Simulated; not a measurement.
# NiO3La, r2SCAN: a self-consistent calculation at fixed positions

Program: an electronic-structure code (development build), plane waves with its own PAW datasets. The cell is a known structure type with other elements put in, at an estimated volume. It was generated, and needn't be a real material.

## Input

Lengths are in Å, energies in eV and positions fractional. Keys for the starting density, mixing and convergence are left out.

```yaml
crystal:
  lattice:
    - [3.88184526, 0.0, 0.0]
    - [0.0, 3.88184526, 0.0]
    - [0.0, 0.0, 3.88184526]
  symmetry: { detect: false, time_reversal: true }
  atoms:
    - { symbol: Ni, position: [0.0, 0.0, 0.0], spin: 3.0 }
    - { symbol: O, position: [0.5, 0.0, 0.0] }
    - { symbol: O, position: [0.0, 0.5, 0.0] }
    - { symbol: O, position: [0.0, 0.0, 0.5] }
    - { symbol: La, position: [0.5, 0.5, 0.5] }
kpoints:
  mp_grid: { grid: [5, 5, 5], shift: [0.5, 0.5, 0.5] }
magnetization:
  spin_polarized: true
scf:
  occupations: { method: fermi_dirac, width: 0.0119 }
hamiltonian:
  pseudopotentials: { kind: paw }
  xc: r2scan
basis:
  ecutwfc: 500
```

## Result

- Free energy: -13820.1956 eV per cell, -2764.0391 eV per atom (its zero depends on the PAW datasets)
- Energy extrapolated to zero smearing: -13820.1950 eV per cell
- Valence electrons: 47
- k-points at the start of the run: 63
- Spin: collinear
- Total spin moment of the cell: about 1.0 μB

Electrons near each atom are the smooth valence density's integral over a sphere (radii in Å: Ni 1.38, O 0.95, La 1.40). The spheres may overlap, only waves up to 11 Å⁻¹ are summed, and the values aren't ionic charges. The spin moments are the program's own, from other spheres that don't overlap.

| Atom | Electrons | Spin moment, μB |
|---|---|---|
| Ni 1 | 18.48 | 1.02 |
| O 2 | 5.70 | -0.02 |
| O 3 | 5.70 | -0.02 |
| O 4 | 5.70 | -0.02 |
| La 5 | 8.04 | 0.00 |

Long-wave Fourier components of the smooth valence density, as its integral over the cell times exp(-iG·r), in electrons:

| h k l | d, Å | Re | Im |
|---|---|---|---|
| 0 0 1 | 3.882 | 14.2 | 0.00 |
| 0 1 0 | 3.882 | 14.2 | 0.00 |
| 1 0 0 | 3.882 | 14.2 | 0.00 |
| 0 1 1 | 2.745 | 11.9 | 0.00 |
| 0 1 -1 | 2.745 | 11.9 | 0.00 |
| 1 0 1 | 2.745 | 11.9 | 0.00 |
| 1 0 -1 | 2.745 | 11.9 | 0.00 |
| 1 1 0 | 2.745 | 11.9 | 0.00 |
| 1 -1 0 | 2.745 | 11.9 | 0.00 |
| 1 1 1 | 2.241 | -1.24 | 0.00 |
| 1 1 -1 | 2.241 | -1.24 | 0.00 |
| 1 -1 1 | 2.241 | -1.24 | 0.00 |
| 1 -1 -1 | 2.241 | -1.24 | 0.00 |
| 0 0 2 | 1.941 | 20.1 | 0.00 |

This state isn't known to be the ground state.
